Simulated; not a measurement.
# SnInPd2, ωPBEh: a self-consistent calculation at fixed positions

Program: an electronic-structure code (development build), plane waves with its own PAW datasets. The cell is a known structure type with other elements put in, then strained and with its atoms displaced. It was generated, and needn't be a real material.

## Input

Lengths are in Å, energies in eV and positions fractional. Keys for the starting density, mixing and convergence are left out.

```yaml
crystal:
  lattice:
    - [0.008864, 3.318791, 3.180614]
    - [3.354394, -0.013615, 3.203093]
    - [3.391448, 3.378325, -0.05067]
  atoms:
    - { symbol: Sn, position: [0.998468, 0.003854, 0.002785] }
    - { symbol: In, position: [0.484411, 0.517833, 0.496569] }
    - { symbol: Pd, position: [0.242977, 0.258039, 0.256536] }
    - { symbol: Pd, position: [0.744419, 0.751713, 0.747536] }
kpoints:
  mp_grid: { grid: [3, 3, 3], shift: [0, 0, 0] }
magnetization:
  spin_polarized: false
scf:
  occupations: { method: fermi_dirac }
hamiltonian:
  pseudopotentials: { kind: paw }
  xc: wpbeh
basis:
  ecutwfc: 420
```

## Result

The hybrid ran on the mesh above. Its free energy and density were then corrected to a 5×5×5 mesh, by adding the change that a PBE run showed between the two meshes.

- Free energy: -25572.2123 eV per cell, -6393.0531 eV per atom (its zero depends on the PAW datasets)
- Valence electrons: 63
- k-points at the start of the run: 14
- Spin: not polarised

Electrons near each atom are the smooth valence density's integral over a sphere (radii in Å: Sn 1.40, In 1.40, Pd 1.40). The spheres may overlap, only waves up to 11 Å⁻¹ are summed, and the values aren't ionic charges.

| Atom | Electrons |
|---|---|
| Sn 1 | 12.24 |
| In 2 | 11.49 |
| Pd 3 | 17.36 |
| Pd 4 | 17.36 |

Long-wave Fourier components of the smooth valence density, as its integral over the cell times exp(-iG·r), in electrons:

| h k l | d, Å | Re | Im |
|---|---|---|---|
| 0 0 1 | 3.881 | -0.10 | -0.36 |
| 0 1 0 | 3.824 | 0.19 | 0.79 |
| 1 1 1 | 3.800 | 1.87 | -0.38 |
| 1 0 0 | 3.789 | 0.84 | -0.78 |
| 0 1 1 | 3.368 | -8.25 | -0.02 |
| 1 0 1 | 3.354 | -8.30 | 0.24 |
| 1 1 0 | 3.216 | -8.09 | -0.46 |
| 1 1 2 | 2.393 | 31.2 | -0.46 |
| 1 -1 0 | 2.361 | 30.6 | 2.74 |
| 0 1 -1 | 2.348 | 30.6 | -1.15 |
| 1 0 -1 | 2.336 | 30.4 | 1.57 |
| 1 2 1 | 2.317 | 30.0 | -1.57 |
| 2 1 1 | 2.296 | 29.7 | 1.10 |
| 0 1 2 | 2.038 | 1.64 | -0.04 |

This state isn't known to be the ground state.
